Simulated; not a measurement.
# Pd4, PBE: a self-consistent calculation at fixed positions

Program: an electronic-structure code (development build), plane waves with its own PAW datasets. The cell is strained, with displaced atoms. It was generated, and needn't be a real material.

## Input

Lengths are in Å, energies in eV and positions fractional. Keys for the starting density, mixing and convergence are left out.

```yaml
crystal:
  lattice:
    - [-0.026607, 0.002507, 3.854411]
    - [3.72765, -0.016633, -0.026607]
    - [1.833889, 3.830294, 1.916409]
  atoms:
    - { symbol: Pd, position: [0.035466, 0.001578, 0.968467] }
    - { symbol: Pd, position: [0.474027, 0.502472, 0.001882] }
    - { symbol: Pd, position: [0.69969, 0.228319, 0.492084] }
    - { symbol: Pd, position: [0.229009, 0.800082, 0.503939] }
kpoints:
  mp_grid: { grid: [5, 5, 5], shift: [0.5, 0.5, 0.5] }
magnetization:
  spin_polarized: false
scf:
  occupations: { method: fermi_dirac }
  lower_state_search: "off"
hamiltonian:
  pseudopotentials: { kind: paw }
  xc: pbe
basis:
  ecutwfc: 420
```

## Result

- Free energy: -27890.0489 eV per cell, -6972.5122 eV per atom (its zero depends on the PAW datasets)
- Energy extrapolated to zero smearing: -27889.9418 eV per cell
- Valence electrons: 72
- k-points at the start of the run: 63
- Spin: not polarised

Electrons near each atom are the smooth valence density's integral over a sphere (radii in Å: Pd 1.40). The spheres may overlap, only waves up to 11 Å⁻¹ are summed, and the values aren't ionic charges.

| Atom | Electrons |
|---|---|
| Pd 1 | 17.64 |
| Pd 2 | 17.56 |
| Pd 3 | 17.65 |
| Pd 4 | 17.67 |

Long-wave Fourier components of the smooth valence density, as its integral over the cell times exp(-iG·r), in electrons:

| h k l | d, Å | Re | Im |
|---|---|---|---|
| 0 0 1 | 3.837 | -0.24 | 2.18 |
| 1 0 1 | 3.446 | 3.36 | -1.48 |
| 1 0 0 | 3.442 | -2.46 | -5.44 |
| 0 1 0 | 3.364 | 5.63 | -0.43 |
| 0 1 1 | 3.341 | -6.74 | 3.20 |
| 1 -1 0 | 2.698 | 0.81 | -6.84 |
| 1 1 1 | 2.661 | 1.42 | -1.82 |
| 1 -1 1 | 2.215 | 32.9 | 6.71 |
| 1 -1 -1 | 2.200 | 31.9 | 3.14 |
| 1 1 0 | 2.192 | 32.3 | 1.45 |
| 1 1 2 | 2.181 | 31.8 | 4.84 |
| 1 0 2 | 2.133 | -2.67 | -0.40 |
| 1 0 -1 | 2.130 | 0.29 | -4.56 |
| 0 1 -1 | 2.118 | -3.19 | -1.33 |

This state isn't known to be the ground state.
